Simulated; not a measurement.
# Co4Rh4As4, PBE: a self-consistent calculation at fixed positions

Program: an electronic-structure code (development build), plane waves with its own PAW datasets. The cell is strained, with displaced atoms. It was generated, and needn't be a real material.

## Input

Lengths are in Å, energies in eV and positions fractional. Keys for the starting density, mixing and convergence are left out.

```yaml
crystal:
  lattice:
    - [5.651267, 0.137741, 0.031094]
    - [0.087188, 3.639943, -0.058947]
    - [0.036931, -0.110609, 7.074897]
  atoms:
    - { symbol: Co, position: [0.835688, 0.239668, 0.067991] }
    - { symbol: Co, position: [0.64575, 0.782295, 0.576008] }
    - { symbol: Co, position: [0.363629, 0.286017, 0.415614] }
    - { symbol: Co, position: [0.164754, 0.783409, 0.930038] }
    - { symbol: Rh, position: [0.961877, 0.290331, 0.688882] }
    - { symbol: Rh, position: [0.532201, 0.718483, 0.183993] }
    - { symbol: Rh, position: [0.455164, 0.268702, 0.835436] }
    - { symbol: Rh, position: [0.055951, 0.738885, 0.316905] }
    - { symbol: As, position: [0.250618, 0.260402, 0.125074] }
    - { symbol: As, position: [0.222519, 0.732201, 0.606797] }
    - { symbol: As, position: [0.749358, 0.259823, 0.392752] }
    - { symbol: As, position: [0.770585, 0.768484, 0.876803] }
kpoints:
  mp_grid: { grid: [3, 5, 3], shift: [0.5, 0.5, 0.5] }
magnetization:
  spin_polarized: false
scf:
  occupations: { method: fermi_dirac }
  lower_state_search: "off"
hamiltonian:
  pseudopotentials: { kind: paw }
  xc: pbe
basis:
  ecutwfc: 420
```

## Result

- Free energy: -65541.7226 eV per cell, -5461.8102 eV per atom (its zero depends on the PAW datasets)
- Energy extrapolated to zero smearing: -65541.5695 eV per cell
- Valence electrons: 196
- k-points at the start of the run: 23
- Spin: not polarised

Electrons near each atom are the smooth valence density's integral over a sphere (radii in Å: Co 1.39, Rh 1.40, As 1.40). The spheres may overlap, only waves up to 11 Å⁻¹ are summed, and the values aren't ionic charges.

| Atom | Electrons |
|---|---|
| Co 1 | 17.33 |
| Co 2 | 17.30 |
| Co 3 | 17.64 |
| Co 4 | 17.42 |
| Rh 5 | 16.75 |
| Rh 6 | 16.62 |
| Rh 7 | 16.54 |
| Rh 8 | 16.69 |
| As 9 | 15.14 |
| As 10 | 14.99 |
| As 11 | 14.88 |
| As 12 | 14.97 |

Long-wave Fourier components of the smooth valence density, as its integral over the cell times exp(-iG·r), in electrons:

| h k l | d, Å | Re | Im |
|---|---|---|---|
| 0 0 1 | 7.072 | 1.12 | -1.35 |
| 1 0 0 | 5.646 | -0.36 | -2.10 |
| 1 0 1 | 4.438 | 3.27 | 3.92 |
| 1 0 -1 | 4.387 | 11.1 | -5.78 |
| 0 1 0 | 3.635 | -5.77 | -0.11 |
| 0 0 2 | 3.536 | 6.69 | 3.36 |
| 0 1 -1 | 3.276 | 15.6 | -5.99 |
| 0 1 1 | 3.192 | -5.48 | 1.11 |
| 1 1 0 | 3.126 | 5.48 | 8.01 |
| 1 0 2 | 3.013 | 0.65 | -0.15 |
| 1 -1 0 | 2.991 | -1.35 | 1.12 |
| 1 0 -2 | 2.981 | -4.47 | 4.43 |
| 1 1 -1 | 2.882 | 5.49 | 1.16 |
| 1 1 1 | 2.837 | 7.02 | -9.18 |

This state isn't known to be the ground state.
